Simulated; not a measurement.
# F6CaPbBr, a composed functional: a self-consistent calculation at fixed positions

Program: an electronic-structure code (development build), plane waves with its own PAW datasets. The cell is a crystal's, with a point defect. It was generated, and needn't be a real material.

## Input

Lengths are in Å, energies in eV and positions fractional. Keys for the starting density, mixing and convergence are left out.

```yaml
crystal:
  lattice:
    - [-0.110431, 4.749845, 4.627326]
    - [4.62572, -0.095768, 4.612663]
    - [4.552166, 4.661628, -0.022214]
  atoms:
    - { symbol: F, position: [0.770814, 0.247923, 0.232567] }
    - { symbol: F, position: [0.226836, 0.736926, 0.269872] }
    - { symbol: F, position: [0.251336, 0.727979, 0.759988] }
    - { symbol: F, position: [0.738328, 0.247783, 0.766288] }
    - { symbol: F, position: [0.291053, 0.231527, 0.750494] }
    - { symbol: F, position: [0.741431, 0.752009, 0.246396] }
    - { symbol: Ca, position: [0.496988, 0.481369, 0.522814] }
    - { symbol: Pb, position: [0.006865, 0.994638, 0.006068] }
    - { symbol: Br, position: [0.772251, 0.786987, 0.749366] }
kpoints:
  mp_grid: { grid: [4, 4, 4], shift: [0.5, 0.0, 0.5] }
magnetization:
  spin_polarized: false
scf:
  occupations: { method: methfessel_paxton, width: 0.0125 }
  lower_state_search: "off"
hamiltonian:
  pseudopotentials: { kind: paw }
  xc:
    exchange: { pbe: { weight: 1.0, kappa: 0.964, mu: 0.1471 } }
    correlation: { pbe: { weight: 1.0, beta: 0.0483 } }
basis:
  ecutwfc: 420
```

## Result

- Free energy: -21167.8924 eV per cell, -2351.9880 eV per atom (its zero depends on the PAW datasets)
- Energy extrapolated to zero smearing: -21167.8924 eV per cell
- Valence electrons: 73
- k-points at the start of the run: 32
- Spin: not polarised

Electrons near each atom are the smooth valence density's integral over a sphere (radii in Å: F 0.96, Ca 1.40, Pb 1.40, Br 1.40). The spheres may overlap, only waves up to 11 Å⁻¹ are summed, and the values aren't ionic charges.

| Atom | Electrons |
|---|---|
| F 1 | 6.61 |
| F 2 | 6.59 |
| F 3 | 6.61 |
| F 4 | 6.59 |
| F 5 | 6.63 |
| F 6 | 6.59 |
| Ca 7 | 8.47 |
| Pb 8 | 11.60 |
| Br 9 | 5.65 |

Long-wave Fourier components of the smooth valence density, as its integral over the cell times exp(-iG·r), in electrons:

| h k l | d, Å | Re | Im |
|---|---|---|---|
| 1 0 0 | 5.479 | 2.98 | 4.74 |
| 0 1 0 | 5.456 | 3.85 | 4.48 |
| 0 0 1 | 5.345 | 4.22 | 5.90 |
| 1 1 1 | 5.311 | 0.03 | -5.13 |
| 1 0 1 | 4.751 | 25.3 | -2.82 |
| 0 1 1 | 4.641 | 25.5 | -0.51 |
| 1 1 0 | 4.631 | 25.4 | 5.34 |
| 1 -1 0 | 3.387 | 5.64 | -1.70 |
| 0 1 -1 | 3.319 | 5.50 | -0.34 |
| 2 1 1 | 3.313 | 5.93 | -2.84 |
| 1 0 -1 | 3.292 | 5.63 | 5.35 |
| 1 2 1 | 3.265 | 5.03 | -1.53 |
| 1 1 2 | 3.257 | 5.34 | -2.88 |
| 2 0 1 | 2.884 | -2.68 | -2.23 |

This state isn't known to be the ground state.
